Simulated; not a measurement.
# ZnS, PBE: a self-consistent calculation at fixed positions

Program: an electronic-structure code (development build), plane waves with its own PAW datasets. The cell matches entry 1100043 of the Crystallography Open Database, at 1.034 times its volume per atom.

## Input

Lengths are in Å, energies in eV and positions fractional. Keys for the starting density, mixing and convergence are left out.

```yaml
crystal:
  lattice:
    - [0.0, 2.738027, 2.738027]
    - [2.738027, 0.0, 2.738027]
    - [2.738027, 2.738027, 0.0]
  atoms:
    - { symbol: Zn, position: [0.0, 0.0, 0.0] }
    - { symbol: S, position: [0.25, 0.25, 0.25] }
kpoints:
  mp_grid: { grid: [6, 6, 6], shift: [0.0, 0.0, 0.0] }
magnetization:
  spin_polarized: false
scf:
  occupations: { method: fermi_dirac }
  lower_state_search: "off"
hamiltonian:
  pseudopotentials: { kind: paw }
  xc: pbe
basis:
  ecutwfc: 420
```

## Result

- Free energy: -4222.7288 eV per cell, -2111.3644 eV per atom (its zero depends on the PAW datasets)
- Energy extrapolated to zero smearing: -4222.7288 eV per cell
- Valence electrons: 18
- k-points at the start of the run: 16
- Spin: not polarised

Electrons near each atom are the smooth valence density's integral over a sphere (radii in Å: Zn 1.40, S 1.32). The spheres may overlap, only waves up to 11 Å⁻¹ are summed, and the values aren't ionic charges.

| Atom | Electrons |
|---|---|
| Zn 1 | 11.39 |
| S 2 | 5.42 |

Long-wave Fourier components of the smooth valence density, as its integral over the cell times exp(-iG·r), in electrons:

| h k l | d, Å | Re | Im |
|---|---|---|---|
| 0 0 1 | 3.162 | 8.63 | -2.89 |
| 0 1 0 | 3.162 | 8.63 | -2.89 |
| 1 0 0 | 3.162 | 8.63 | -2.89 |
| 1 1 1 | 3.162 | 8.63 | 2.89 |
| 0 1 1 | 2.738 | 5.78 | 0.00 |
| 1 0 1 | 2.738 | 5.78 | 0.00 |
| 1 1 0 | 2.738 | 5.78 | 0.00 |
| 0 1 -1 | 1.936 | 6.90 | 0.00 |
| 1 0 -1 | 1.936 | 6.90 | 0.00 |
| 1 1 2 | 1.936 | 6.90 | 0.00 |
| 1 -1 0 | 1.936 | 6.90 | 0.00 |
| 1 2 1 | 1.936 | 6.90 | 0.00 |
| 2 1 1 | 1.936 | 6.90 | 0.00 |
| 0 1 2 | 1.651 | 5.36 | 0.15 |

This state isn't known to be the ground state.
